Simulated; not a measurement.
# Ru8Li6, LDA: a self-consistent calculation at fixed positions

Program: an electronic-structure code (development build), plane waves with its own PAW datasets. The cell is a known structure type with other elements put in, then strained and with its atoms displaced. It was generated, and needn't be a real material.

## Input

Lengths are in Å, energies in eV and positions fractional. Keys for the starting density, mixing and convergence are left out.

```yaml
crystal:
  lattice:
    - [5.651689, 3.229311, 1.637828]
    - [-5.724188, 3.308997, 1.725808]
    - [0.03276, -6.550866, 1.705895]
  atoms:
    - { symbol: Ru, position: [0.024361, 0.021238, 0.010433] }
    - { symbol: Li, position: [0.726009, 0.419887, 0.868824] }
    - { symbol: Li, position: [0.858919, 0.71563, 0.425591] }
    - { symbol: Li, position: [0.427217, 0.845834, 0.702113] }
    - { symbol: Li, position: [0.299981, 0.571935, 0.148216] }
    - { symbol: Li, position: [0.141919, 0.27809, 0.568175] }
    - { symbol: Li, position: [0.577134, 0.139128, 0.290789] }
    - { symbol: Ru, position: [0.495602, 0.504125, 0.504619] }
    - { symbol: Ru, position: [0.348817, 0.211895, 0.919753] }
    - { symbol: Ru, position: [0.944015, 0.367706, 0.207834] }
    - { symbol: Ru, position: [0.223497, 0.924436, 0.357463] }
    - { symbol: Ru, position: [0.622061, 0.794243, 0.065455] }
    - { symbol: Ru, position: [0.073618, 0.654312, 0.785732] }
    - { symbol: Ru, position: [0.7843, 0.068992, 0.654382] }
kpoints:
  mp_grid: { grid: [4, 4, 4], shift: [0.5, 0.5, 0.0] }
magnetization:
  spin_polarized: false
scf:
  occupations: { method: fermi_dirac }
hamiltonian:
  pseudopotentials: { kind: paw }
  xc: lda
basis:
  ecutwfc: 420
```

## Result

- Free energy: -47267.4818 eV per cell, -3376.2487 eV per atom (its zero depends on the PAW datasets)
- Energy extrapolated to zero smearing: -47267.1694 eV per cell
- Valence electrons: 146
- k-points at the start of the run: 32
- Spin: not polarised

Electrons near each atom are the smooth valence density's integral over a sphere (radii in Å: Ru 1.40, Li 1.40). The spheres may overlap, only waves up to 11 Å⁻¹ are summed, and the values aren't ionic charges.

| Atom | Electrons |
|---|---|
| Ru 1 | 15.38 |
| Li 2 | 3.42 |
| Li 3 | 3.36 |
| Li 4 | 3.55 |
| Li 5 | 3.53 |
| Li 6 | 3.37 |
| Li 7 | 3.42 |
| Ru 8 | 15.08 |
| Ru 9 | 15.00 |
| Ru 10 | 15.00 |
| Ru 11 | 14.95 |
| Ru 12 | 14.92 |
| Ru 13 | 14.96 |
| Ru 14 | 15.02 |

Long-wave Fourier components of the smooth valence density, as its integral over the cell times exp(-iG·r), in electrons:

| h k l | d, Å | Re | Im |
|---|---|---|---|
| 0 1 -1 | 5.708 | 11.4 | -3.75 |
| 1 -1 0 | 5.687 | 8.88 | 2.53 |
| 1 0 -1 | 5.639 | 13.6 | -0.92 |
| 0 1 0 | 4.533 | 11.1 | 0.12 |
| 0 0 1 | 4.514 | 11.1 | 1.01 |
| 1 0 0 | 4.472 | 8.92 | -5.05 |
| 1 -1 -1 | 3.548 | 6.71 | -0.25 |
| 1 -1 1 | 3.523 | 8.49 | 2.76 |
| 1 1 -1 | 3.518 | 9.42 | -5.70 |
| 1 -2 1 | 3.301 | 9.90 | 2.46 |
| 1 1 -2 | 3.273 | 9.37 | -4.82 |
| 2 -1 -1 | 3.261 | 5.45 | -2.72 |
| 1 -2 0 | 3.026 | 7.10 | 3.71 |
| 0 2 -1 | 3.020 | -46.4 | 2.22 |

This state isn't known to be the ground state.
